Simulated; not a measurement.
# Sb3Au6Ba, a composed functional: a self-consistent calculation at fixed positions

Program: an electronic-structure code (development build), plane waves with its own PAW datasets. The system is an isolated atom, molecule or cluster in a periodic box.

## Input

Lengths are in Å, energies in eV and positions fractional. Keys for the starting density, mixing and convergence are left out.

```yaml
crystal:
  lattice:
    - [13.824492, 0.0, 0.0]
    - [0.0, 14.226291, 0.0]
    - [0.0, 0.0, 14.729148]
  atoms:
    - { symbol: Sb, position: [0.683852524, 0.534973453, 0.475515271], spin: 0.1 }
    - { symbol: Au, position: [0.684000365, 0.318149284, 0.556319208], spin: 0.1 }
    - { symbol: Ba, position: [0.51569552, 0.482548682, 0.5166866], spin: 0.1 }
    - { symbol: Sb, position: [0.481491959, 0.386659772, 0.668197221], spin: 0.1 }
    - { symbol: Au, position: [0.630449418, 0.566964617, 0.702529662], spin: 0.1 }
    - { symbol: Au, position: [0.56321932, 0.454237581, 0.297470338], spin: 0.1 }
    - { symbol: Sb, position: [0.365100572, 0.515305843, 0.41020517], spin: 0.1 }
    - { symbol: Au, position: [0.512359915, 0.710391013, 0.443622446], spin: 0.1 }
    - { symbol: Au, position: [0.369450292, 0.289608987, 0.487166006], spin: 0.1 }
    - { symbol: Au, position: [0.315999635, 0.555922804, 0.640437563], spin: 0.1 }
kpoints:
  mp_grid: { grid: [1, 1, 1], shift: [0.0, 0.0, 0.0] }
magnetization:
  spin_polarized: true
scf:
  occupations: { method: fermi_dirac }
hamiltonian:
  pseudopotentials: { kind: paw }
  xc: { exchange: { slater: 0.68, b88: 0.32 }, correlation: lyp }
basis:
  ecutwfc: 420
```

## Result

- Free energy: -102160.2642 eV per cell, -10216.0264 eV per atom (its zero depends on the PAW datasets)
- Energy extrapolated to zero smearing: -102160.0058 eV per cell
- Valence electrons: 169
- k-points at the start of the run: 1
- Spin: collinear, with every site's spin moment under 0.01 μB

Electrons near each atom are the smooth valence density's integral over a sphere (radii in Å: Sb 1.40, Au 1.40, Ba 1.40). The spheres may overlap, only waves up to 11 Å⁻¹ are summed, and the values aren't ionic charges.

| Atom | Electrons |
|---|---|
| Sb 1 | 13.01 |
| Au 2 | 17.58 |
| Ba 3 | 7.81 |
| Sb 4 | 12.93 |
| Au 5 | 17.58 |
| Au 6 | 17.58 |
| Sb 7 | 12.93 |
| Au 8 | 17.57 |
| Au 9 | 17.57 |
| Au 10 | 17.57 |

Long-wave Fourier components of the smooth valence density, as its integral over the cell times exp(-iG·r), in electrons:

| h k l | d, Å | Re | Im |
|---|---|---|---|
| 0 0 1 | 14.729 | -119 | 16.5 |
| 0 1 0 | 14.226 | -118 | -14.1 |
| 1 0 0 | 13.825 | -115 | 10.2 |
| 0 1 1 | 10.233 | 79.0 | -0.48 |
| 0 1 -1 | 10.233 | 73.3 | 27.0 |
| 1 0 1 | 10.080 | 76.8 | -6.93 |
| 1 0 -1 | 10.080 | 80.5 | 1.04 |
| 1 1 0 | 9.914 | 79.3 | -2.71 |
| 1 -1 0 | 9.914 | 78.5 | -15.1 |
| 1 1 1 | 8.225 | -55.0 | 6.63 |
| 1 1 -1 | 8.225 | -42.4 | -7.76 |
| 1 -1 1 | 8.225 | -45.0 | 7.48 |
| 1 -1 -1 | 8.225 | -51.0 | 5.03 |
| 0 0 2 | 7.365 | 31.0 | -11.4 |

This state isn't known to be the ground state.
